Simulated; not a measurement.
# Ir2Li2Sn8, PBE with spin-orbit coupling: a self-consistent calculation at fixed positions

Program: an electronic-structure code (development build), plane waves with its own PAW datasets. The cell is strained, with displaced atoms. It was generated, and needn't be a real material.

## Input

Lengths are in Å, energies in eV and positions fractional. Keys for the starting density, mixing and convergence are left out.

```yaml
crystal:
  lattice:
    - [0.04867, 6.782947, 0.075418]
    - [6.627759, 0.04867, -0.001636]
    - [3.339623, 3.350896, -5.550714]
  atoms:
    - { symbol: Ir, position: [0.241408, 0.25447, 0.508047] }
    - { symbol: Ir, position: [0.744344, 0.732321, 0.529125] }
    - { symbol: Li, position: [0.00899, 0.995574, 0.993751] }
    - { symbol: Li, position: [0.504319, 0.507593, 0.986747] }
    - { symbol: Sn, position: [0.719706, 0.53035, 0.258106] }
    - { symbol: Sn, position: [0.530345, 0.055731, 0.25324] }
    - { symbol: Sn, position: [0.021729, 0.209284, 0.243114] }
    - { symbol: Sn, position: [0.215199, 0.719271, 0.26732] }
    - { symbol: Sn, position: [0.756905, 0.269587, 0.7518] }
    - { symbol: Sn, position: [0.963704, 0.774652, 0.743447] }
    - { symbol: Sn, position: [0.487826, 0.982084, 0.722193] }
    - { symbol: Sn, position: [0.312405, 0.495645, 0.712959] }
kpoints:
  mp_grid: { grid: [3, 3, 3], shift: [0.0, 0.5, 0.5] }
magnetization:
  noncollinear: true
  spin_orbit: true
scf:
  occupations: { method: fermi_dirac }
hamiltonian:
  pseudopotentials: { kind: paw_fr }
  xc: pbe
basis:
  ecutwfc: 420
```

## Result

- Free energy: -72557.1768 eV per cell, -6046.4314 eV per atom (its zero depends on the PAW datasets)
- Energy extrapolated to zero smearing: -72557.1211 eV per cell
- Valence electrons: 152
- k-points at the start of the run: 14
- Spin: spinor wavefunctions, with every site's spin moment under 0.01 μB

Electrons near each atom are the smooth valence density's integral over a sphere (radii in Å: Ir 1.40, Li 1.40, Sn 1.40). The spheres may overlap, only waves up to 11 Å⁻¹ are summed, and the values aren't ionic charges.

| Atom | Electrons |
|---|---|
| Ir 1 | 15.84 |
| Ir 2 | 15.99 |
| Li 3 | 2.85 |
| Li 4 | 2.99 |
| Sn 5 | 12.28 |
| Sn 6 | 12.29 |
| Sn 7 | 12.24 |
| Sn 8 | 12.25 |
| Sn 9 | 12.33 |
| Sn 10 | 12.30 |
| Sn 11 | 12.33 |
| Sn 12 | 12.31 |

Long-wave Fourier components of the smooth valence density, as its integral over the cell times exp(-iG·r), in electrons:

| h k l | d, Å | Re | Im |
|---|---|---|---|
| 1 0 0 | 5.856 | -3.56 | 3.26 |
| 1 0 1 | 5.739 | -1.23 | -1.15 |
| 0 1 1 | 5.702 | -1.20 | -2.25 |
| 0 1 0 | 5.698 | -1.51 | -0.60 |
| 0 0 1 | 5.587 | -30.4 | 3.30 |
| 1 1 1 | 4.774 | 3.44 | -2.45 |
| 1 -1 0 | 4.706 | 5.05 | -2.74 |
| 1 1 0 | 3.658 | -14.9 | 2.43 |
| 1 -1 -1 | 3.628 | -16.5 | -4.18 |
| 1 1 2 | 3.602 | -20.0 | 3.26 |
| 1 -1 1 | 3.570 | -18.0 | 2.08 |
| 2 0 1 | 3.390 | 2.16 | -0.93 |
| 0 2 1 | 3.314 | -1.29 | 0.30 |
| 1 0 -1 | 3.296 | 5.24 | 5.90 |

This state isn't known to be the ground state.
